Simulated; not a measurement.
# TiSb2, PBE: a self-consistent calculation at fixed positions

Program: an electronic-structure code (development build), plane waves with its own PAW datasets. The cell is a known structure type with other elements put in, at an estimated volume. It was generated, and needn't be a real material.

## Input

Lengths are in Å, energies in eV and positions fractional. Keys for the starting density, mixing and convergence are left out.

```yaml
crystal:
  lattice:
    - [2.096819, 3.631793, 0.0]
    - [-2.096819, 3.631793, 0.0]
    - [0.0, 0.0, 4.479624]
  atoms:
    - { symbol: Ti, position: [0.0, 0.0, 0.0] }
    - { symbol: Sb, position: [0.3333, 0.3334, 0.5] }
    - { symbol: Sb, position: [0.6666, 0.6667, 0.5] }
kpoints:
  mp_grid: { grid: [5, 5, 4], shift: [0.0, 0.0, 0.0] }
magnetization:
  spin_polarized: false
scf:
  occupations: { method: fermi_dirac, width: 0.0589 }
  lower_state_search: "off"
hamiltonian:
  pseudopotentials: { kind: paw }
  xc: pbe
basis:
  ecutwfc: 420
```

## Result

- Free energy: -15462.5286 eV per cell, -5154.1762 eV per atom (its zero depends on the PAW datasets)
- Energy extrapolated to zero smearing: -15462.4972 eV per cell
- Valence electrons: 42
- k-points at the start of the run: 27
- Spin: not polarised

Electrons near each atom are the smooth valence density's integral over a sphere (radii in Å: Ti 1.40, Sb 1.40). The spheres may overlap, only waves up to 11 Å⁻¹ are summed, and the values aren't ionic charges.

| Atom | Electrons |
|---|---|
| Ti 1 | 10.54 |
| Sb 2 | 13.70 |
| Sb 3 | 13.70 |

Long-wave Fourier components of the smooth valence density, as its integral over the cell times exp(-iG·r), in electrons:

| h k l | d, Å | Re | Im |
|---|---|---|---|
| 0 0 1 | 4.480 | -13.7 | 0.00 |
| 0 1 0 | 3.632 | -1.93 | 0.00 |
| 1 0 0 | 3.632 | -1.93 | 0.00 |
| 1 1 0 | 3.632 | -1.92 | 0.00 |
| 0 1 1 | 2.821 | 15.3 | 0.00 |
| 0 1 -1 | 2.821 | 15.3 | 0.00 |
| 1 0 1 | 2.821 | 15.3 | 0.00 |
| 1 0 -1 | 2.821 | 15.3 | 0.00 |
| 1 1 1 | 2.821 | 15.3 | 0.00 |
| 1 1 -1 | 2.821 | 15.3 | 0.00 |
| 0 0 2 | 2.240 | 18.9 | 0.00 |
| 1 -1 0 | 2.097 | 17.6 | 0.01 |
| 1 2 0 | 2.097 | 17.6 | 0.00 |
| 2 1 0 | 2.097 | 17.6 | 0.00 |

This state isn't known to be the ground state.
